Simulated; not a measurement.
# SrAs4Cr6, a composed functional: a self-consistent calculation at fixed positions

Program: an electronic-structure code (development build), plane waves with its own PAW datasets. The cell is a known structure type with other elements put in, then strained and with its atoms displaced. It was generated, and needn't be a real material.

## Input

Lengths are in Å, energies in eV and positions fractional. Keys for the starting density, mixing and convergence are left out.

```yaml
crystal:
  lattice:
    - [7.431298, -0.107999, -0.055004]
    - [-3.809179, 6.283413, 0.216971]
    - [-0.029149, 0.115941, 3.825983]
  atoms:
    - { symbol: Sr, position: [0.991538, 0.003859, 0.011991] }
    - { symbol: As, position: [0.807703, 0.190697, 0.500635] }
    - { symbol: As, position: [0.394737, 0.197395, 0.491677] }
    - { symbol: As, position: [0.820762, 0.629527, 0.480574] }
    - { symbol: Cr, position: [0.529935, 0.457566, 0.017125] }
    - { symbol: Cr, position: [0.909541, 0.458955, 0.966206] }
    - { symbol: Cr, position: [0.533078, 0.081144, 0.042191] }
    - { symbol: As, position: [0.326796, 0.668502, 0.000147] }
    - { symbol: Cr, position: [0.202381, 0.792634, 0.502813] }
    - { symbol: Cr, position: [0.588599, 0.786876, 0.528672] }
    - { symbol: Cr, position: [0.199188, 0.397177, 0.53162] }
kpoints:
  mp_grid: { grid: [3, 3, 5], shift: [0.5, 0.5, 0.0] }
magnetization:
  spin_polarized: false
scf:
  occupations: { method: gaussian, width: 0.0519 }
  lower_state_search: "off"
hamiltonian:
  pseudopotentials: { kind: paw }
  xc: { exchange: { b88: 0.34, rpbe: 0.66 }, correlation: pbe }
basis:
  ecutwfc: 420
```

## Result

- Free energy: -43303.6527 eV per cell, -3936.6957 eV per atom (its zero depends on the PAW datasets)
- Energy extrapolated to zero smearing: -43303.6391 eV per cell
- Valence electrons: 154
- k-points at the start of the run: 23
- Spin: not polarised

Electrons near each atom are the smooth valence density's integral over a sphere (radii in Å: Sr 1.40, As 1.40, Cr 1.40). The spheres may overlap, only waves up to 11 Å⁻¹ are summed, and the values aren't ionic charges.

| Atom | Electrons |
|---|---|
| Sr 1 | 8.24 |
| As 2 | 14.40 |
| As 3 | 14.43 |
| As 4 | 14.39 |
| Cr 5 | 13.42 |
| Cr 6 | 13.43 |
| Cr 7 | 13.46 |
| As 8 | 14.51 |
| Cr 9 | 13.48 |
| Cr 10 | 13.42 |
| Cr 11 | 13.40 |

Long-wave Fourier components of the smooth valence density, as its integral over the cell times exp(-iG·r), in electrons:

| h k l | d, Å | Re | Im |
|---|---|---|---|
| 1 -1 0 | 6.460 | -15.3 | -0.41 |
| 1 0 0 | 6.298 | -15.4 | -0.60 |
| 0 1 0 | 6.219 | -15.6 | 0.17 |
| 0 0 1 | 3.820 | -17.3 | 0.12 |
| 2 -1 0 | 3.714 | -1.57 | 1.23 |
| 1 -2 0 | 3.666 | -2.94 | 0.56 |
| 1 1 0 | 3.577 | -2.06 | 2.21 |
| 1 -1 -1 | 3.353 | -1.60 | -0.83 |
| 0 1 1 | 3.346 | -9.20 | -5.83 |
| 1 0 1 | 3.294 | -6.89 | 4.70 |
| 1 0 -1 | 3.239 | -9.81 | -3.46 |
| 2 -2 0 | 3.230 | -3.71 | -8.46 |
| 1 -1 1 | 3.228 | -13.2 | -1.81 |
| 0 1 -1 | 3.171 | -6.42 | 2.41 |

This state isn't known to be the ground state.
